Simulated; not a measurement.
# As4ErNi8, PBE: a self-consistent calculation at fixed positions

Program: an electronic-structure code (development build), plane waves with its own PAW datasets. The cell is a crystal's, with a point defect. It was generated, and needn't be a real material.

## Input

Lengths are in Å, energies in eV and positions fractional. Keys for the starting density, mixing and convergence are left out.

```yaml
crystal:
  lattice:
    - [7.231824, 0.197767, 0.152269]
    - [0.197767, 7.334712, 0.015988]
    - [0.079283, 0.008325, 3.798381]
  atoms:
    - { symbol: As, position: [0.20952, 0.797004, 0.980741] }
    - { symbol: As, position: [0.710402, 0.718969, 0.418218] }
    - { symbol: As, position: [0.798792, 0.201582, 0.005913] }
    - { symbol: As, position: [0.307323, 0.31517, 0.464701] }
    - { symbol: Er, position: [0.986596, 0.988793, 0.503054] }
    - { symbol: Ni, position: [0.324439, 0.094036, 0.035603] }
    - { symbol: Ni, position: [0.40095, 0.882194, 0.415786] }
    - { symbol: Ni, position: [0.671105, 0.892708, 0.957802] }
    - { symbol: Ni, position: [0.545362, 0.166348, 0.494784] }
    - { symbol: Ni, position: [0.857836, 0.397761, 0.547578] }
    - { symbol: Ni, position: [0.927978, 0.646367, 0.000331] }
    - { symbol: Ni, position: [0.145106, 0.611754, 0.513307] }
    - { symbol: Ni, position: [0.141188, 0.349052, 0.959954] }
kpoints:
  mp_grid: { grid: [3, 3, 5], shift: [0.5, 0.0, 0.0] }
magnetization:
  spin_polarized: false
scf:
  occupations: { method: fermi_dirac }
  lower_state_search: "off"
hamiltonian:
  pseudopotentials: { kind: paw }
  xc: pbe
basis:
  ecutwfc: 420
```

## Result

- Free energy: -78230.3735 eV per cell, -6017.7210 eV per atom (its zero depends on the PAW datasets)
- Energy extrapolated to zero smearing: -78229.9609 eV per cell
- Valence electrons: 226
- k-points at the start of the run: 23
- Spin: not polarised

Electrons near each atom are the smooth valence density's integral over a sphere (radii in Å: As 1.40, Er 1.40, Ni 1.38). The spheres may overlap, only waves up to 11 Å⁻¹ are summed, and the values aren't ionic charges.

| Atom | Electrons |
|---|---|
| As 1 | 14.45 |
| As 2 | 14.40 |
| As 3 | 14.24 |
| As 4 | 14.80 |
| Er 5 | 20.16 |
| Ni 6 | 18.05 |
| Ni 7 | 17.90 |
| Ni 8 | 17.87 |
| Ni 9 | 17.99 |
| Ni 10 | 17.60 |
| Ni 11 | 17.92 |
| Ni 12 | 17.85 |
| Ni 13 | 17.95 |

Long-wave Fourier components of the smooth valence density, as its integral over the cell times exp(-iG·r), in electrons:

| h k l | d, Å | Re | Im |
|---|---|---|---|
| 0 1 0 | 7.327 | 21.8 | 0.74 |
| 1 0 0 | 7.219 | 20.6 | -9.35 |
| 1 1 0 | 5.287 | -43.6 | 10.4 |
| 1 -1 0 | 5.008 | -30.5 | -8.05 |
| 0 0 1 | 3.796 | -13.4 | -4.96 |
| 0 2 0 | 3.663 | -19.7 | 8.06 |
| 2 0 0 | 3.610 | -21.4 | 8.61 |
| 1 0 1 | 3.419 | 6.42 | 12.7 |
| 0 1 1 | 3.374 | 14.4 | -5.91 |
| 0 1 -1 | 3.367 | 1.54 | 12.5 |
| 1 2 0 | 3.341 | 19.9 | -7.00 |
| 2 1 0 | 3.310 | 29.8 | 8.27 |
| 1 0 -1 | 3.303 | 16.8 | -15.8 |
| 1 -2 0 | 3.198 | 9.69 | 1.22 |

This state isn't known to be the ground state.
